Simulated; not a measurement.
# YbAs2Ni2, PBE: a self-consistent calculation at fixed positions

Program: an electronic-structure code (development build), plane waves with its own PAW datasets. The cell is a known structure type with other elements put in, then strained and with its atoms displaced. It was generated, and needn't be a real material.

## Input

Lengths are in Å, energies in eV and positions fractional. Keys for the starting density, mixing and convergence are left out.

```yaml
crystal:
  lattice:
    - [0.016345, 3.831677, -0.065246]
    - [3.91491, 0.016345, 0.000384]
    - [1.965167, 2.002308, -4.874225]
  atoms:
    - { symbol: Yb, position: [0.066723, 0.010886, 0.968574] }
    - { symbol: As, position: [0.370596, 0.362687, 0.264954] }
    - { symbol: As, position: [0.608058, 0.599083, 0.771552] }
    - { symbol: Ni, position: [0.738894, 0.267406, 0.45372] }
    - { symbol: Ni, position: [0.243161, 0.729849, 0.494288] }
kpoints:
  mp_grid: { grid: [5, 5, 4], shift: [0.0, 0.0, 0.5] }
magnetization:
  spin_polarized: false
scf:
  occupations: { method: fermi_dirac }
  lower_state_search: "off"
hamiltonian:
  pseudopotentials: { kind: paw }
  xc: pbe
basis:
  ecutwfc: 420
```

## Result

- Free energy: -35188.9889 eV per cell, -7037.7978 eV per atom (its zero depends on the PAW datasets)
- Energy extrapolated to zero smearing: -35188.9224 eV per cell
- Valence electrons: 90
- k-points at the start of the run: 50
- Spin: not polarised

Electrons near each atom are the smooth valence density's integral over a sphere (radii in Å: Yb 1.40, As 1.40, Ni 1.38). The spheres may overlap, only waves up to 11 Å⁻¹ are summed, and the values aren't ionic charges.

| Atom | Electrons |
|---|---|
| Yb 1 | 22.22 |
| As 2 | 15.05 |
| As 3 | 14.60 |
| Ni 4 | 18.39 |
| Ni 5 | 18.23 |

Long-wave Fourier components of the smooth valence density, as its integral over the cell times exp(-iG·r), in electrons:

| h k l | d, Å | Re | Im |
|---|---|---|---|
| 0 0 1 | 4.840 | -11.0 | -1.25 |
| 0 1 0 | 3.630 | -1.78 | -3.25 |
| 0 1 1 | 3.629 | 2.24 | 2.20 |
| 1 0 1 | 3.603 | 6.26 | -2.39 |
| 1 0 0 | 3.522 | -0.22 | -8.44 |
| 1 1 1 | 2.749 | 8.28 | -9.05 |
| 1 -1 0 | 2.726 | 7.52 | -7.57 |
| 1 0 2 | 2.509 | 20.7 | -4.88 |
| 0 1 -1 | 2.490 | 31.2 | -2.03 |
| 0 1 2 | 2.489 | 29.2 | 4.39 |
| 1 0 -1 | 2.428 | 20.0 | -5.84 |
| 0 0 2 | 2.420 | 18.4 | 16.9 |
| 1 1 2 | 2.415 | 35.4 | 7.88 |
| 1 -1 1 | 2.400 | 37.0 | 2.69 |

This state isn't known to be the ground state.
